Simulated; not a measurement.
# V, r2SCAN: a self-consistent calculation at fixed positions

Program: an electronic-structure code (development build), plane waves with its own PAW datasets. The system is an isolated atom, molecule or cluster in a periodic box.

## Input

Lengths are in Å, energies in eV and positions fractional. Keys for the starting density, mixing and convergence are left out.

```yaml
crystal:
  lattice:
    - [9.347874, 0.0, 0.0]
    - [0.0, 9.985242, 0.0]
    - [0.0, 0.0, 9.952554]
  atoms:
    - { symbol: V, position: [0.5, 0.5, 0.5], spin: 3.0 }
kpoints:
  mp_grid: { grid: [1, 1, 1], shift: [0.0, 0.0, 0.0] }
magnetization:
  spin_polarized: true
scf:
  occupations: { method: fermi_dirac }
hamiltonian:
  pseudopotentials: { kind: paw }
  xc: r2scan
basis:
  ecutwfc: 500
```

## Result

- Free energy: -2912.4088 eV per cell, -2912.4088 eV per atom (its zero depends on the PAW datasets)
- Energy extrapolated to zero smearing: -2912.3937 eV per cell
- Valence electrons: 13
- k-points at the start of the run: 1 (the crystal's symmetry wasn't imposed)
- Spin: collinear
- Total spin moment of the cell: about 5.0 μB

Electrons near each atom are the smooth valence density's integral over a sphere (radii in Å: V 1.40). The spheres may overlap, only waves up to 11 Å⁻¹ are summed, and the values aren't ionic charges. The spin moments are the program's own, from other spheres that don't overlap.

| Atom | Electrons | Spin moment, μB |
|---|---|---|
| V 1 | 11.70 | 4.99 |

Long-wave Fourier components of the smooth valence density, as its integral over the cell times exp(-iG·r), in electrons:

| h k l | d, Å | Re | Im |
|---|---|---|---|
| 0 1 0 | 9.985 | -12.3 | 0.00 |
| 0 0 1 | 9.953 | -12.3 | 0.00 |
| 1 0 0 | 9.348 | -12.3 | 0.00 |
| 0 1 1 | 7.049 | 11.8 | 0.00 |
| 0 1 -1 | 7.049 | 11.8 | 0.00 |
| 1 1 0 | 6.824 | 11.8 | 0.00 |
| 1 -1 0 | 6.824 | 11.7 | 0.00 |
| 1 0 1 | 6.814 | 11.7 | 0.00 |
| 1 0 -1 | 6.814 | 11.7 | 0.00 |
| 1 1 1 | 5.628 | -11.2 | 0.00 |
| 1 1 -1 | 5.628 | -11.2 | 0.00 |
| 1 -1 1 | 5.628 | -11.1 | 0.00 |
| 1 -1 -1 | 5.628 | -11.1 | 0.00 |
| 0 2 0 | 4.993 | 10.8 | 0.00 |

This state isn't known to be the ground state.
